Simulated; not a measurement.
# Hg6V8, a composed functional: a self-consistent calculation at fixed positions

Program: an electronic-structure code (development build), plane waves with its own PAW datasets. The cell is a slab in vacuum. It was generated, and needn't be a real material.

## Input

Lengths are in Å, energies in eV and positions fractional. Keys for the starting density, mixing and convergence are left out.

```yaml
crystal:
  lattice:
    - [7.668619, 0.0, 0.0]
    - [1.685372, 9.703933, 0.0]
    - [0.0, 0.0, 20.1471341]
  atoms:
    - { symbol: Hg, position: [0.238524, 0.72131, 0.55088849] }
    - { symbol: Hg, position: [0.986101, 0.248778, 0.57810377] }
    - { symbol: V, position: [0.113007, 0.984556, 0.56626291] }
    - { symbol: Hg, position: [0.649635, 0.647372, 0.42189623] }
    - { symbol: Hg, position: [0.437066, 0.343244, 0.53238204] }
    - { symbol: V, position: [0.104915, 0.486436, 0.56173688] }
    - { symbol: V, position: [0.935287, 0.715012, 0.48653646] }
    - { symbol: V, position: [0.161677, 0.261916, 0.46429245] }
    - { symbol: V, position: [0.530315, 0.813596, 0.52156685] }
    - { symbol: V, position: [0.562257, 0.172907, 0.42977125] }
    - { symbol: Hg, position: [0.778897, 0.979076, 0.5021084] }
    - { symbol: Hg, position: [0.311614, 0.007242, 0.45217716] }
    - { symbol: V, position: [0.344192, 0.549051, 0.44738399] }
    - { symbol: V, position: [0.752277, 0.440689, 0.50562172] }
kpoints:
  mp_grid: { grid: [3, 2, 1], shift: [0.5, 0.0, 0.0] }
magnetization:
  spin_polarized: false
scf:
  occupations: { method: fermi_dirac }
  lower_state_search: "off"
hamiltonian:
  pseudopotentials: { kind: paw }
  xc: { exchange: r2scan, correlation: pbesol }
efield:
  axis: 3
  dipole_correction: true
  amplitude: -0.189
basis:
  ecutwfc: 500
```

## Result

- Free energy: -106387.8334 eV per cell, -7599.1310 eV per atom (its zero depends on the PAW datasets)
- Energy extrapolated to zero smearing: -106387.3913 eV per cell
- Valence electrons: 224
- k-points at the start of the run: 4
- Spin: not polarised

Electrons near each atom are the smooth valence density's integral over a sphere (radii in Å: Hg 1.40, V 1.40). The spheres may overlap, only waves up to 11 Å⁻¹ are summed, and the values aren't ionic charges.

| Atom | Electrons |
|---|---|
| Hg 1 | 18.83 |
| Hg 2 | 18.72 |
| V 3 | 11.76 |
| Hg 4 | 18.71 |
| Hg 5 | 18.73 |
| V 6 | 11.82 |
| V 7 | 11.75 |
| V 8 | 11.76 |
| V 9 | 11.80 |
| V 10 | 11.66 |
| Hg 11 | 18.68 |
| Hg 12 | 18.70 |
| V 13 | 11.70 |
| V 14 | 11.64 |

Long-wave Fourier components of the smooth valence density, as its integral over the cell times exp(-iG·r), in electrons:

| h k l | d, Å | Re | Im |
|---|---|---|---|
| 0 0 1 | 20.147 | -210 | 3.40 |
| 0 0 2 | 10.074 | 171 | -6.23 |
| 0 1 0 | 9.704 | -3.75 | 0.32 |
| 0 1 1 | 8.743 | 9.41 | -1.91 |
| 0 1 -1 | 8.743 | -3.67 | -0.33 |
| 1 0 0 | 7.556 | -5.30 | -19.5 |
| 1 0 1 | 7.074 | 15.7 | 40.6 |
| 1 0 -1 | 7.074 | -4.33 | -4.73 |
| 0 1 2 | 6.989 | -10.9 | 5.43 |
| 0 1 -2 | 6.989 | 9.75 | 1.01 |
| 0 0 3 | 6.716 | -119 | 8.13 |
| 1 1 0 | 6.528 | -1.17 | -9.54 |
| 1 1 1 | 6.210 | 0.49 | 17.7 |
| 1 1 -1 | 6.210 | 2.50 | -5.11 |

This state isn't known to be the ground state.
